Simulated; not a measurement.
# Pt3S4Cs2, a composed functional: a self-consistent calculation at fixed positions

Program: an electronic-structure code (development build), plane waves with its own PAW datasets. The cell is strained, with displaced atoms. It was generated, and needn't be a real material.

## Input

Lengths are in Å, energies in eV and positions fractional. Keys for the starting density, mixing and convergence are left out.

```yaml
crystal:
  lattice:
    - [-5.672405, 0.170225, 3.332206]
    - [5.509834, -0.080191, 3.055912]
    - [-0.238084, 6.774342, 3.28987]
  atoms:
    - { symbol: Pt, position: [0.99732, 0.003312, 0.990716] }
    - { symbol: S, position: [0.728257, 0.064321, 0.231437] }
    - { symbol: S, position: [0.284618, 0.966915, 0.749594] }
    - { symbol: S, position: [0.959553, 0.295275, 0.775658] }
    - { symbol: S, position: [0.0408, 0.708693, 0.222615] }
    - { symbol: Pt, position: [0.995436, 0.492322, 0.983643] }
    - { symbol: Pt, position: [0.514499, 0.022206, 0.993957] }
    - { symbol: Cs, position: [0.661483, 0.641673, 0.672005] }
    - { symbol: Cs, position: [0.328759, 0.32636, 0.334438] }
kpoints:
  mp_grid: { grid: [4, 4, 3], shift: [0.0, 0.0, 0.5] }
magnetization:
  spin_polarized: false
scf:
  occupations: { method: gaussian, width: 0.2392 }
  lower_state_search: "off"
hamiltonian:
  pseudopotentials: { kind: paw }
  xc: { exchange: b88, correlation: lyp }
basis:
  ecutwfc: 420
```

## Result

- Free energy: -52658.4302 eV per cell, -5850.9367 eV per atom (its zero depends on the PAW datasets)
- Energy extrapolated to zero smearing: -52658.4300 eV per cell
- Valence electrons: 96
- k-points at the start of the run: 26
- Spin: not polarised

Electrons near each atom are the smooth valence density's integral over a sphere (radii in Å: Pt 1.40, S 1.32, Cs 1.40). The spheres may overlap, only waves up to 11 Å⁻¹ are summed, and the values aren't ionic charges.

| Atom | Electrons |
|---|---|
| Pt 1 | 17.06 |
| S 2 | 5.41 |
| S 3 | 5.33 |
| S 4 | 5.71 |
| S 5 | 5.37 |
| Pt 6 | 17.25 |
| Pt 7 | 16.92 |
| Cs 8 | 6.70 |
| Cs 9 | 6.69 |

Long-wave Fourier components of the smooth valence density, as the integral over the cell of the density times exp(-iG·r), in electrons:

| h k l | d, Å | Re | Im |
|---|---|---|---|
| 0 0 1 | 6.722 | 43.8 | 3.37 |
| 1 -1 0 | 5.582 | -12.1 | -1.10 |
| 1 0 1 | 5.306 | 16.9 | 3.99 |
| 1 0 0 | 5.133 | 16.2 | 1.90 |
| 0 1 1 | 5.033 | 15.5 | -3.56 |
| 0 1 0 | 5.030 | 14.5 | -4.51 |
| 1 -1 1 | 4.392 | -19.1 | 0.10 |
| 1 -1 -1 | 4.203 | -19.8 | 1.56 |
| 1 0 2 | 3.596 | 15.3 | 4.81 |
| 0 1 2 | 3.457 | 17.4 | -2.41 |
| 0 1 -1 | 3.454 | 15.3 | -1.78 |
| 1 0 -1 | 3.437 | 16.0 | 1.21 |
| 0 0 2 | 3.361 | 19.7 | 4.14 |
| 2 -1 1 | 3.231 | -0.66 | -0.17 |

This state isn't known to be the ground state.
